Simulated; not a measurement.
# SrGe2Cd2, PBE +U with spin-orbit coupling: a self-consistent calculation at fixed positions

Program: an electronic-structure code (development build), plane waves with its own PAW datasets. The cell is strained, with displaced atoms. It was generated, and needn't be a real material.

## Input

Lengths are in Å, energies in eV and positions fractional. Keys for the starting density, mixing and convergence are left out.

```yaml
crystal:
  lattice:
    - [-0.003921, 4.588989, 0.012527]
    - [4.61905, -0.003921, -0.016683]
    - [2.328839, 2.27656, -5.84138]
  atoms:
    - { symbol: Sr, position: [0.991235, 0.00063, 0.004087] }
    - { symbol: Ge, position: [0.391212, 0.392708, 0.227842] }
    - { symbol: Ge, position: [0.615883, 0.603939, 0.789448] }
    - { symbol: Cd, position: [0.75992, 0.252672, 0.501669] }
    - { symbol: Cd, position: [0.265868, 0.75807, 0.497132] }
kpoints:
  mp_grid: { grid: [4, 4, 3], shift: [0.0, 0.0, 0.5] }
magnetization:
  noncollinear: true
  spin_orbit: true
scf:
  occupations: { method: fermi_dirac }
hamiltonian:
  pseudopotentials: { kind: paw_fr }
  xc: pbe
  hubbard:
    projectors: all-electron-ortho-atomic
    sites: [{ species: Cd, l: d, u: 8.19, j: 0.67 }]
basis:
  ecutwfc: 420
```

## Result

- Free energy: -28650.5795 eV per cell, -5730.1159 eV per atom (its zero depends on the PAW datasets)
- Energy extrapolated to zero smearing: -28650.5428 eV per cell
- Valence electrons: 78
- k-points at the start of the run: 26
- Spin: spinor wavefunctions, with every site's spin moment under 0.01 μB

Electrons near each atom are the smooth valence density's integral over a sphere (radii in Å: Sr 1.40, Ge 1.40, Cd 1.40). The spheres may overlap, only waves up to 11 Å⁻¹ are summed, and the values aren't ionic charges.

| Atom | Electrons |
|---|---|
| Sr 1 | 7.96 |
| Ge 2 | 12.89 |
| Ge 3 | 12.86 |
| Cd 4 | 18.76 |
| Cd 5 | 18.76 |

Eigenvalues of the Hubbard occupation matrices (spin and orbital together):

- Cd 4 4d: 1.00 1.00 1.00 1.00 1.00 1.00 1.00 1.00 1.00 1.00
- Cd 5 4d: 1.00 1.00 1.00 1.00 1.00 1.00 1.00 1.00 1.00 1.00

Long-wave Fourier components of the smooth valence density, as its integral over the cell times exp(-iG·r), in electrons:

| h k l | d, Å | Re | Im |
|---|---|---|---|
| 0 0 1 | 5.839 | -23.0 | -0.58 |
| 0 1 1 | 4.306 | -11.0 | 0.57 |
| 0 1 0 | 4.285 | -11.1 | -0.23 |
| 1 0 0 | 4.279 | -11.6 | 0.80 |
| 1 0 1 | 4.263 | -11.3 | 1.55 |
| 1 -1 0 | 3.258 | -3.19 | 0.98 |
| 1 1 1 | 3.253 | -3.05 | 1.94 |
| 0 1 2 | 2.987 | 13.8 | -1.18 |
| 1 0 -1 | 2.977 | 14.9 | 0.59 |
| 0 1 -1 | 2.966 | 12.4 | 0.69 |
| 1 0 2 | 2.961 | 13.6 | -1.15 |
| 0 0 2 | 2.920 | 13.2 | 1.90 |
| 1 -1 -1 | 2.856 | 33.1 | -0.90 |
| 1 1 2 | 2.843 | 33.5 | -3.20 |

This state isn't known to be the ground state.
